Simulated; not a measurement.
# Zr13P13, r2SCAN: a self-consistent calculation at fixed positions

Program: an electronic-structure code (development build), plane waves with its own PAW datasets. The cell is a slab in vacuum. It was generated, and needn't be a real material.

## Input

Lengths are in Å, energies in eV and positions fractional. Keys for the starting density, mixing and convergence are left out.

```yaml
crystal:
  lattice:
    - [3.742205, 0.0, 0.0]
    - [1.872674, -3.212474, 0.0]
    - [0.0, 0.0, 54.92292652]
  atoms:
    - { symbol: Zr, position: [0.260436, 0.234327, 0.18207523] }
    - { symbol: Zr, position: [0.561944, 0.584625, 0.23842168] }
    - { symbol: Zr, position: [0.903276, 0.923246, 0.29376529] }
    - { symbol: Zr, position: [0.241051, 0.244687, 0.34991415] }
    - { symbol: Zr, position: [0.583493, 0.546047, 0.40389907] }
    - { symbol: Zr, position: [0.916844, 0.913128, 0.45808595] }
    - { symbol: Zr, position: [0.248532, 0.241746, 0.51444115] }
    - { symbol: Zr, position: [0.600223, 0.545999, 0.57091701] }
    - { symbol: Zr, position: [0.905119, 0.916978, 0.62565296] }
    - { symbol: Zr, position: [0.250066, 0.227727, 0.68017209] }
    - { symbol: Zr, position: [0.594669, 0.553208, 0.73498586] }
    - { symbol: Zr, position: [0.9273, 0.888637, 0.79004007] }
    - { symbol: Zr, position: [0.250736, 0.221758, 0.84523767] }
    - { symbol: P, position: [0.588889, 0.562377, 0.15476233] }
    - { symbol: P, position: [0.928207, 0.898459, 0.21003512] }
    - { symbol: P, position: [0.263414, 0.255479, 0.26594267] }
    - { symbol: P, position: [0.591473, 0.574916, 0.32018201] }
    - { symbol: P, position: [0.909568, 0.938153, 0.37580453] }
    - { symbol: P, position: [0.262237, 0.24206, 0.42985065] }
    - { symbol: P, position: [0.619381, 0.565166, 0.48641918] }
    - { symbol: P, position: [0.916029, 0.918558, 0.54183449] }
    - { symbol: P, position: [0.257355, 0.201925, 0.59625481] }
    - { symbol: P, position: [0.601117, 0.557663, 0.65262575] }
    - { symbol: P, position: [0.909091, 0.906419, 0.70747187] }
    - { symbol: P, position: [0.264767, 0.232735, 0.7646638] }
    - { symbol: P, position: [0.585402, 0.568244, 0.81906139] }
kpoints:
  mp_grid: { grid: [6, 6, 1], shift: [0.0, 0.0, 0.0] }
magnetization:
  spin_polarized: false
scf:
  occupations: { method: fermi_dirac, width: 0.0757 }
  lower_state_search: "off"
hamiltonian:
  pseudopotentials: { kind: paw }
  xc: r2scan
efield:
  axis: 3
  dipole_correction: true
basis:
  ecutwfc: 500
```

## Result

- Free energy: -64439.5684 eV per cell, -2478.4449 eV per atom (its zero depends on the PAW datasets)
- Energy extrapolated to zero smearing: -64439.4462 eV per cell
- Valence electrons: 221
- k-points at the start of the run: 20
- Spin: not polarised

Electrons near each atom are the smooth valence density's integral over a sphere (radii in Å: Zr 1.40, P 1.39). The spheres may overlap, only waves up to 11 Å⁻¹ are summed, and the values aren't ionic charges.

| Atom | Electrons |
|---|---|
| Zr 1 | 10.06 |
| Zr 2 | 10.08 |
| Zr 3 | 10.13 |
| Zr 4 | 10.10 |
| Zr 5 | 10.17 |
| Zr 6 | 10.06 |
| Zr 7 | 10.08 |
| Zr 8 | 10.13 |
| Zr 9 | 10.08 |
| Zr 10 | 10.11 |
| Zr 11 | 10.04 |
| Zr 12 | 10.13 |
| Zr 13 | 9.91 |
| P 14 | 4.41 |
| P 15 | 4.89 |
| P 16 | 4.94 |
| P 17 | 4.92 |
| P 18 | 5.01 |
| P 19 | 4.99 |
| P 20 | 4.91 |
| P 21 | 4.90 |
| P 22 | 4.97 |
| P 23 | 4.97 |
| P 24 | 4.96 |
| P 25 | 4.96 |
| P 26 | 4.92 |

Long-wave Fourier components of the smooth valence density, as its integral over the cell times exp(-iG·r), in electrons:

| h k l | d, Å | Re | Im |
|---|---|---|---|
| 0 0 1 | 54.923 | -75.6 | 3.06 |
| 0 0 2 | 27.462 | -47.8 | 3.87 |
| 0 0 3 | 18.308 | -14.4 | 0.95 |
| 0 0 4 | 13.731 | 8.01 | -1.25 |
| 0 0 5 | 10.985 | 18.9 | -3.76 |
| 0 0 6 | 9.154 | 12.5 | -2.80 |
| 0 0 7 | 7.846 | 1.89 | 0.55 |
| 0 0 8 | 6.865 | -8.22 | 1.90 |
| 0 0 9 | 6.103 | -10.4 | 3.66 |
| 0 0 10 | 5.492 | -4.44 | 3.24 |
| 0 0 11 | 4.993 | 2.13 | -1.40 |
| 0 0 12 | 4.577 | 7.00 | -5.86 |
| 0 0 13 | 4.225 | 5.25 | -4.13 |
| 0 0 14 | 3.923 | 2.52 | -2.75 |

This state isn't known to be the ground state.
